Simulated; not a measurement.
# Se5Zr2, PBE: a self-consistent calculation at fixed positions

Program: an electronic-structure code (development build), plane waves with its own PAW datasets. The cell is a crystal's, with a point defect. It was generated, and needn't be a real material.

## Input

Lengths are in Å, energies in eV and positions fractional. Keys for the starting density, mixing and convergence are left out.

```yaml
crystal:
  lattice:
    - [5.385787, 0.014758, -0.003824]
    - [0.010224, 3.729475, -0.009123]
    - [-1.230331, -0.02614, 9.21339]
  atoms:
    - { symbol: Se, position: [0.74115, 0.248391, 0.553498] }
    - { symbol: Se, position: [0.224879, 0.757597, 0.444414] }
    - { symbol: Zr, position: [0.280853, 0.231319, 0.661145] }
    - { symbol: Zr, position: [0.714802, 0.744633, 0.336109] }
    - { symbol: Se, position: [0.428647, 0.253821, 0.179234] }
    - { symbol: Se, position: [0.901259, 0.24105, 0.171448] }
    - { symbol: Se, position: [0.110797, 0.723392, 0.834412] }
kpoints:
  mp_grid: { grid: [4, 5, 2], shift: [0.5, 0.5, 0.5] }
magnetization:
  spin_polarized: false
scf:
  occupations: { method: fermi_dirac }
  lower_state_search: "off"
hamiltonian:
  pseudopotentials: { kind: paw }
  xc: pbe
basis:
  ecutwfc: 420
```

## Result

- Free energy: -35720.2498 eV per cell, -5102.8928 eV per atom (its zero depends on the PAW datasets)
- Energy extrapolated to zero smearing: -35720.2340 eV per cell
- Valence electrons: 104
- k-points at the start of the run: 20
- Spin: not polarised

Electrons near each atom are the smooth valence density's integral over a sphere (radii in Å: Se 1.40, Zr 1.40). The spheres may overlap, only waves up to 11 Å⁻¹ are summed, and the values aren't ionic charges.

| Atom | Electrons |
|---|---|
| Se 1 | 15.12 |
| Se 2 | 15.11 |
| Zr 3 | 9.89 |
| Zr 4 | 10.06 |
| Se 5 | 14.98 |
| Se 6 | 14.99 |
| Se 7 | 14.96 |

Long-wave Fourier components of the smooth valence density, as its integral over the cell times exp(-iG·r), in electrons:

| h k l | d, Å | Re | Im |
|---|---|---|---|
| 0 0 1 | 9.212 | -18.6 | -14.3 |
| 1 0 0 | 5.338 | 7.25 | -6.78 |
| 1 0 -1 | 4.911 | -8.98 | -13.1 |
| 0 0 2 | 4.606 | -9.13 | -9.51 |
| 1 0 1 | 4.373 | 19.4 | 6.24 |
| 1 0 -2 | 3.742 | -12.5 | -6.68 |
| 0 1 0 | 3.729 | -0.35 | -12.1 |
| 0 1 -1 | 3.463 | 9.89 | -3.21 |
| 0 1 1 | 3.451 | -13.4 | -5.85 |
| 1 0 2 | 3.278 | 10.4 | 12.4 |
| 0 0 3 | 3.071 | -32.0 | 4.02 |
| 1 1 0 | 3.064 | 18.3 | 11.8 |
| 1 -1 0 | 3.050 | -19.5 | -11.1 |
| 1 1 -1 | 2.980 | -2.36 | 1.06 |

This state isn't known to be the ground state.
